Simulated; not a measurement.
# Cs2AgCl6Sr, a composed functional: a self-consistent calculation at fixed positions

Program: an electronic-structure code (development build), plane waves with its own PAW datasets. The cell is a known structure type with other elements put in, at an estimated volume. It was generated, and needn't be a real material.

## Input

Lengths are in Å, energies in eV and positions fractional. Keys for the starting density, mixing and convergence are left out.

```yaml
crystal:
  lattice:
    - [0.0, 5.339134, 5.339134]
    - [5.339134, 0.0, 5.339134]
    - [5.339134, 5.339134, 0.0]
  atoms:
    - { symbol: Cs, position: [0.75, 0.75, 0.75] }
    - { symbol: Cs, position: [0.25, 0.25, 0.25] }
    - { symbol: Ag, position: [0.0, 0.0, 0.0] }
    - { symbol: Cl, position: [0.7696, 0.7696, 0.2304] }
    - { symbol: Cl, position: [0.2304, 0.2304, 0.7696] }
    - { symbol: Cl, position: [0.2304, 0.7696, 0.7696] }
    - { symbol: Cl, position: [0.7696, 0.2304, 0.2304] }
    - { symbol: Cl, position: [0.7696, 0.2304, 0.7696] }
    - { symbol: Cl, position: [0.2304, 0.7696, 0.2304] }
    - { symbol: Sr, position: [0.5, 0.5, 0.5] }
kpoints:
  mp_grid: { grid: [3, 3, 3], shift: [0.0, 0.0, 0.0] }
magnetization:
  spin_polarized: false
scf:
  occupations: { method: methfessel_paxton, width: 0.0654 }
  lower_state_search: "off"
hamiltonian:
  pseudopotentials: { kind: paw }
  xc: { exchange: rpbe, correlation: lda }
basis:
  ecutwfc: 420
```

## Result

- Free energy: -29358.0875 eV per cell, -2935.8087 eV per atom (its zero depends on the PAW datasets)
- Energy extrapolated to zero smearing: -29358.0828 eV per cell
- Valence electrons: 89
- k-points at the start of the run: 4
- Spin: not polarised

Electrons near each atom are the smooth valence density's integral over a sphere (radii in Å: Cs 1.40, Ag 1.40, Cl 1.28, Sr 1.40). The spheres may overlap, only waves up to 11 Å⁻¹ are summed, and the values aren't ionic charges.

| Atom | Electrons |
|---|---|
| Cs 1 | 6.71 |
| Cs 2 | 6.71 |
| Ag 3 | 18.13 |
| Cl 4 | 6.30 |
| Cl 5 | 6.30 |
| Cl 6 | 6.30 |
| Cl 7 | 6.30 |
| Cl 8 | 6.30 |
| Cl 9 | 6.30 |
| Sr 10 | 8.03 |

Long-wave Fourier components of the smooth valence density, as its integral over the cell times exp(-iG·r), in electrons:

| h k l | d, Å | Re | Im |
|---|---|---|---|
| 0 0 1 | 6.165 | 13.6 | 0.00 |
| 0 1 0 | 6.165 | 13.6 | 0.00 |
| 1 0 0 | 6.165 | 13.6 | 0.00 |
| 1 1 1 | 6.165 | 13.6 | 0.00 |
| 0 1 1 | 5.339 | 23.3 | 0.00 |
| 1 0 1 | 5.339 | 23.3 | 0.00 |
| 1 1 0 | 5.339 | 23.3 | 0.00 |
| 1 2 1 | 3.775 | 20.1 | 0.00 |
| 2 1 1 | 3.775 | 20.1 | 0.00 |
| 0 1 -1 | 3.775 | 20.1 | 0.00 |
| 1 0 -1 | 3.775 | 20.1 | 0.00 |
| 1 1 2 | 3.775 | 20.1 | 0.00 |
| 1 -1 0 | 3.775 | 20.1 | 0.00 |
| 0 1 2 | 3.220 | 7.24 | 0.00 |

This state isn't known to be the ground state.
